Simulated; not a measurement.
# LaHg3, r2SCAN: a self-consistent calculation at fixed positions

Program: an electronic-structure code (development build), plane waves with its own PAW datasets. The cell is a known structure type with other elements put in, then strained and with its atoms displaced. It was generated, and needn't be a real material.

## Input

Lengths are in Å, energies in eV and positions fractional. Keys for the starting density, mixing and convergence are left out.

```yaml
crystal:
  lattice:
    - [4.604379, 0.106409, -0.072639]
    - [0.106409, 4.787347, -0.022202]
    - [-0.072639, -0.022202, 4.70556]
  atoms:
    - { symbol: La, position: [0.002302, 0.998354, 0.11391] }
    - { symbol: Hg, position: [0.05041, 0.490429, 0.495254] }
    - { symbol: Hg, position: [0.587547, 0.988693, 0.5668] }
    - { symbol: Hg, position: [0.535892, 0.505521, 0.035545] }
kpoints:
  mp_grid: { grid: [4, 4, 4], shift: [0.5, 0.0, 0.0] }
magnetization:
  spin_polarized: false
scf:
  occupations: { method: fermi_dirac, width: 0.0553 }
  lower_state_search: "off"
hamiltonian:
  pseudopotentials: { kind: paw }
  xc: r2scan
basis:
  ecutwfc: 500
```

## Result

- Free energy: -47749.2590 eV per cell, -11937.3147 eV per atom (its zero depends on the PAW datasets)
- Energy extrapolated to zero smearing: -47749.2400 eV per cell
- Valence electrons: 71
- k-points at the start of the run: 32
- Spin: not polarised

Electrons near each atom are the smooth valence density's integral over a sphere (radii in Å: La 1.40, Hg 1.40). The spheres may overlap, only waves up to 11 Å⁻¹ are summed, and the values aren't ionic charges.

| Atom | Electrons |
|---|---|
| La 1 | 8.25 |
| Hg 2 | 18.66 |
| Hg 3 | 18.66 |
| Hg 4 | 18.62 |

Long-wave Fourier components of the smooth valence density, as its integral over the cell times exp(-iG·r), in electrons:

| h k l | d, Å | Re | Im |
|---|---|---|---|
| 0 1 0 | 4.784 | -9.42 | 0.81 |
| 0 0 1 | 4.704 | -10.1 | -2.03 |
| 1 0 0 | 4.599 | -7.40 | 6.98 |
| 1 1 0 | 3.393 | -7.44 | 6.31 |
| 0 1 -1 | 3.368 | -8.32 | -5.45 |
| 1 0 -1 | 3.341 | -9.37 | 5.93 |
| 0 1 1 | 3.340 | -8.87 | 6.33 |
| 1 -1 0 | 3.243 | -5.64 | 10.0 |
| 1 0 1 | 3.239 | -13.9 | -4.42 |
| 1 1 -1 | 2.790 | 37.2 | -2.27 |
| 1 1 1 | 2.715 | 30.8 | -18.9 |
| 1 -1 -1 | 2.690 | 35.2 | -4.41 |
| 1 -1 1 | 2.650 | 28.6 | -20.0 |
| 0 2 0 | 2.392 | 32.2 | 1.97 |

This state isn't known to be the ground state.
